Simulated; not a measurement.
# CdF2, revPBE0: a self-consistent calculation at fixed positions

Program: an electronic-structure code (development build), plane waves with its own PAW datasets. The cell is strained, with displaced atoms. It was generated, and needn't be a real material.

## Input

Lengths are in Å, energies in eV and positions fractional. Keys for the starting density, mixing and convergence are left out.

```yaml
crystal:
  lattice:
    - [0.075109, 2.685463, 2.775993]
    - [2.748244, 0.036781, 2.814322]
    - [2.640664, 2.616212, 0.14436]
  atoms:
    - { symbol: Cd, position: [0.011562, 0.990764, 0.999709] }
    - { symbol: F, position: [0.270103, 0.245725, 0.244026] }
    - { symbol: F, position: [0.756798, 0.74953, 0.748336] }
kpoints:
  mp_grid: { grid: [4, 4, 4], shift: [0, 0, 0] }
magnetization:
  spin_polarized: false
scf:
  occupations: { method: fermi_dirac }
hamiltonian:
  pseudopotentials: { kind: paw }
  xc: revpbe0
basis:
  ecutwfc: 420
```

## Result

The hybrid ran on the mesh above. Its free energy and density were then corrected to a 6×6×6 mesh, by adding the change that a revPBE run showed between the two meshes.

- Free energy: -9881.7059 eV per cell, -3293.9020 eV per atom (its zero depends on the PAW datasets)
- Valence electrons: 34
- k-points at the start of the run: 36
- Spin: not polarised

Electrons near each atom are the smooth valence density's integral over a sphere (radii in Å: Cd 1.40, F 0.96). The spheres may overlap, only waves up to 11 Å⁻¹ are summed, and the values aren't ionic charges.

| Atom | Electrons |
|---|---|
| Cd 1 | 18.56 |
| F 2 | 6.77 |
| F 3 | 6.77 |

Long-wave Fourier components of the smooth valence density, as its integral over the cell times exp(-iG·r), in electrons:

| h k l | d, Å | Re | Im |
|---|---|---|---|
| 1 1 1 | 3.178 | 14.1 | -0.19 |
| 0 1 0 | 3.122 | 13.9 | 0.80 |
| 1 0 0 | 3.065 | 13.2 | -0.95 |
| 0 0 1 | 2.960 | 13.5 | 0.03 |
| 1 1 0 | 2.717 | 2.13 | 0.55 |
| 0 1 1 | 2.652 | 2.04 | 0.34 |
| 1 0 1 | 2.631 | 2.02 | -0.25 |
| 1 2 1 | 1.966 | 17.1 | 0.18 |
| 2 1 1 | 1.929 | 16.6 | -1.76 |
| 1 -1 0 | 1.881 | 16.0 | -1.87 |
| 1 1 2 | 1.855 | 15.9 | -0.25 |
| 0 1 -1 | 1.853 | 15.8 | 0.41 |
| 1 0 -1 | 1.836 | 15.6 | -1.41 |
| 2 2 1 | 1.679 | 7.03 | -0.17 |

This state isn't known to be the ground state.
